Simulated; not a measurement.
# GaRe2, PBE: a self-consistent calculation at fixed positions

Program: an electronic-structure code (development build), plane waves with its own PAW datasets. The cell is a known structure type with other elements put in, at an estimated volume. It was generated, and needn't be a real material.

## Input

Lengths are in Å, energies in eV and positions fractional. Keys for the starting density, mixing and convergence are left out.

```yaml
crystal:
  lattice:
    - [0.0, 2.787679, 2.787679]
    - [2.787679, 0.0, 2.787679]
    - [2.787679, 2.787679, 0.0]
  atoms:
    - { symbol: Ga, position: [0.0, 0.0, 0.0] }
    - { symbol: Re, position: [0.25, 0.25, 0.25] }
    - { symbol: Re, position: [0.75, 0.75, 0.75] }
kpoints:
  mp_grid: { grid: [6, 6, 6], shift: [0.0, 0.0, 0.0] }
magnetization:
  spin_polarized: false
scf:
  occupations: { method: gaussian, width: 0.1009 }
  lower_state_search: "off"
hamiltonian:
  pseudopotentials: { kind: paw }
  xc: pbe
basis:
  ecutwfc: 420
```

## Result

- Free energy: -25515.1605 eV per cell, -8505.0535 eV per atom (its zero depends on the PAW datasets)
- Energy extrapolated to zero smearing: -25515.1526 eV per cell
- Valence electrons: 43
- k-points at the start of the run: 16
- Spin: not polarised

Electrons near each atom are the smooth valence density's integral over a sphere (radii in Å: Ga 1.40, Re 1.40). The spheres may overlap, only waves up to 11 Å⁻¹ are summed, and the values aren't ionic charges.

| Atom | Electrons |
|---|---|
| Ga 1 | 13.66 |
| Re 2 | 13.99 |
| Re 3 | 13.99 |

Long-wave Fourier components of the smooth valence density, as its integral over the cell times exp(-iG·r), in electrons:

| h k l | d, Å | Re | Im |
|---|---|---|---|
| 0 0 1 | 3.219 | 9.45 | 0.00 |
| 0 1 0 | 3.219 | 9.45 | 0.00 |
| 1 0 0 | 3.219 | 9.45 | 0.00 |
| 1 1 1 | 3.219 | 9.45 | 0.00 |
| 0 1 1 | 2.788 | -6.38 | 0.00 |
| 1 0 1 | 2.788 | -6.38 | 0.00 |
| 1 1 0 | 2.788 | -6.38 | 0.00 |
| 1 2 1 | 1.971 | 15.6 | 0.00 |
| 2 1 1 | 1.971 | 15.6 | 0.00 |
| 0 1 -1 | 1.971 | 15.6 | 0.00 |
| 1 0 -1 | 1.971 | 15.6 | 0.00 |
| 1 1 2 | 1.971 | 15.6 | 0.00 |
| 1 -1 0 | 1.971 | 15.6 | 0.00 |
| 0 1 2 | 1.681 | 5.84 | 0.00 |

This state isn't known to be the ground state.
